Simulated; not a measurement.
# Au4S8Na4, a composed functional: a self-consistent calculation at fixed positions

Program: an electronic-structure code (development build), plane waves with its own PAW datasets. The cell is a known structure type with other elements put in, at an estimated volume. It was generated, and needn't be a real material.

## Input

Lengths are in Å, energies in eV and positions fractional. Keys for the starting density, mixing and convergence are left out.

```yaml
crystal:
  lattice:
    - [6.736284, 0.0, 0.0]
    - [0.0, 8.068895, 0.0]
    - [-1.702003, 0.0, 6.251466]
  atoms:
    - { symbol: Au, position: [0.2176, 0.6311, 0.0087] }
    - { symbol: Au, position: [0.7824, 0.1311, 0.4913] }
    - { symbol: Au, position: [0.7824, 0.3689, 0.9913] }
    - { symbol: Au, position: [0.2176, 0.8689, 0.5087] }
    - { symbol: S, position: [0.4157, 0.8314, 0.2506] }
    - { symbol: S, position: [0.5843, 0.3314, 0.2494] }
    - { symbol: S, position: [0.5843, 0.1686, 0.7494] }
    - { symbol: S, position: [0.4157, 0.6686, 0.7506] }
    - { symbol: Na, position: [0.275, 0.366, 0.488] }
    - { symbol: Na, position: [0.725, 0.866, 0.012] }
    - { symbol: Na, position: [0.725, 0.634, 0.512] }
    - { symbol: Na, position: [0.275, 0.134, 0.988] }
    - { symbol: S, position: [0.9795, 0.5764, 0.2122] }
    - { symbol: S, position: [0.0205, 0.0764, 0.2878] }
    - { symbol: S, position: [0.0205, 0.4236, 0.7878] }
    - { symbol: S, position: [0.9795, 0.9236, 0.7122] }
kpoints:
  mp_grid: { grid: [3, 3, 3], shift: [0.0, 0.5, 0.5] }
magnetization:
  spin_polarized: false
scf:
  occupations: { method: methfessel_paxton, width: 0.0577 }
  lower_state_search: "off"
hamiltonian:
  pseudopotentials: { kind: paw }
  xc: { exchange: pbe, correlation: vwn5 }
basis:
  ecutwfc: 420
```

## Result

- Free energy: -66325.7742 eV per cell, -4145.3609 eV per atom (its zero depends on the PAW datasets)
- Energy extrapolated to zero smearing: -66325.7742 eV per cell
- Valence electrons: 160
- k-points at the start of the run: 10
- Spin: not polarised

Electrons near each atom are the smooth valence density's integral over a sphere (radii in Å: Au 1.40, S 1.32, Na 1.40). The spheres may overlap, only waves up to 11 Å⁻¹ are summed, and the values aren't ionic charges.

| Atom | Electrons |
|---|---|
| Au 1 | 18.00 |
| Au 2 | 18.00 |
| Au 3 | 18.00 |
| Au 4 | 18.00 |
| S 5 | 5.39 |
| S 6 | 5.39 |
| S 7 | 5.39 |
| S 8 | 5.39 |
| Na 9 | 8.26 |
| Na 10 | 8.26 |
| Na 11 | 8.26 |
| Na 12 | 8.26 |
| S 13 | 5.41 |
| S 14 | 5.41 |
| S 15 | 5.41 |
| S 16 | 5.41 |

Long-wave Fourier components of the smooth valence density, as its integral over the cell times exp(-iG·r), in electrons:

| h k l | d, Å | Re | Im |
|---|---|---|---|
| 1 0 0 | 6.500 | 11.1 | 0.00 |
| 1 1 0 | 5.062 | 29.1 | 0.00 |
| 1 -1 0 | 5.062 | -29.1 | 0.00 |
| 0 1 1 | 4.942 | -25.4 | 0.00 |
| 0 1 -1 | 4.942 | -25.4 | 0.00 |
| 1 1 -1 | 4.399 | -12.4 | 0.00 |
| 1 -1 -1 | 4.399 | -12.4 | 0.00 |
| 0 2 0 | 4.034 | -6.88 | 0.00 |
| 1 1 1 | 3.591 | -14.5 | 0.00 |
| 1 -1 1 | 3.591 | -14.5 | 0.00 |
| 1 2 0 | 3.428 | 12.8 | 0.00 |
| 1 -2 0 | 3.428 | 12.8 | 0.00 |
| 0 2 1 | 3.390 | 0.05 | 0.00 |
| 0 2 -1 | 3.390 | -0.05 | 0.00 |

This state isn't known to be the ground state.
